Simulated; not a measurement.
# Sr2Mo2O8W, PBE: a self-consistent calculation at fixed positions

Program: an electronic-structure code (development build), plane waves with its own PAW datasets. The cell is a crystal's, with a point defect. It was generated, and needn't be a real material.

## Input

Lengths are in Å, energies in eV and positions fractional. Keys for the starting density, mixing and convergence are left out.

```yaml
crystal:
  lattice:
    - [-0.016803, 5.717903, 0.018068]
    - [5.713672, -0.016803, 0.003692]
    - [2.84432, 2.830415, -6.364686]
  atoms:
    - { symbol: Sr, position: [0.878224, 0.619936, 0.742546] }
    - { symbol: Sr, position: [0.134686, 0.375852, 0.245906] }
    - { symbol: Mo, position: [0.381985, 0.12213, 0.750334] }
    - { symbol: Mo, position: [0.626346, 0.883354, 0.246664] }
    - { symbol: O, position: [0.153068, 0.275683, 0.910075] }
    - { symbol: O, position: [0.775574, 0.935312, 0.40544] }
    - { symbol: O, position: [0.427912, 0.812652, 0.90787] }
    - { symbol: O, position: [0.321694, 0.660032, 0.396938] }
    - { symbol: O, position: [0.839924, 0.723832, 0.097406] }
    - { symbol: O, position: [0.227598, 0.07089, 0.589978] }
    - { symbol: O, position: [0.564059, 0.186697, 0.094135] }
    - { symbol: O, position: [0.683102, 0.342161, 0.59285] }
    - { symbol: W, position: [0.229242, 0.924911, 0.16909] }
kpoints:
  mp_grid: { grid: [4, 4, 3], shift: [0.5, 0.0, 0.5] }
magnetization:
  spin_polarized: false
scf:
  occupations: { method: fermi_dirac }
  lower_state_search: "off"
hamiltonian:
  pseudopotentials: { kind: paw }
  xc: pbe
basis:
  ecutwfc: 420
```

## Result

- Free energy: -31928.8544 eV per cell, -2456.0657 eV per atom (its zero depends on the PAW datasets)
- Energy extrapolated to zero smearing: -31928.7848 eV per cell
- Valence electrons: 110
- k-points at the start of the run: 24
- Spin: not polarised

Electrons near each atom are the smooth valence density's integral over a sphere (radii in Å: Sr 1.40, Mo 1.40, O 0.95, W 1.40). The spheres may overlap, only waves up to 11 Å⁻¹ are summed, and the values aren't ionic charges.

| Atom | Electrons |
|---|---|
| Sr 1 | 7.92 |
| Sr 2 | 8.11 |
| Mo 3 | 13.93 |
| Mo 4 | 14.17 |
| O 5 | 5.66 |
| O 6 | 5.70 |
| O 7 | 5.74 |
| O 8 | 5.77 |
| O 9 | 5.66 |
| O 10 | 5.66 |
| O 11 | 5.75 |
| O 12 | 5.68 |
| W 13 | 12.67 |

Long-wave Fourier components of the smooth valence density, as its integral over the cell times exp(-iG·r), in electrons:

| h k l | d, Å | Re | Im |
|---|---|---|---|
| 0 0 1 | 6.375 | 6.02 | -11.1 |
| 1 0 0 | 5.230 | -11.3 | -11.1 |
| 0 1 0 | 5.217 | 22.0 | 4.31 |
| 0 1 1 | 5.212 | 21.2 | -6.46 |
| 1 0 1 | 5.205 | 2.56 | -6.91 |
| 1 -1 0 | 4.053 | -4.10 | -8.92 |
| 1 1 1 | 4.030 | -2.89 | -8.46 |
| 1 -1 -1 | 3.426 | -24.2 | -4.66 |
| 1 0 -1 | 3.421 | -4.06 | -3.95 |
| 1 -1 1 | 3.415 | 21.0 | -1.43 |
| 1 1 0 | 3.415 | -24.4 | -6.35 |
| 0 1 -1 | 3.412 | -12.1 | 8.75 |
| 0 1 2 | 3.408 | -13.0 | -8.56 |
| 1 0 2 | 3.401 | 6.07 | 3.15 |

This state isn't known to be the ground state.
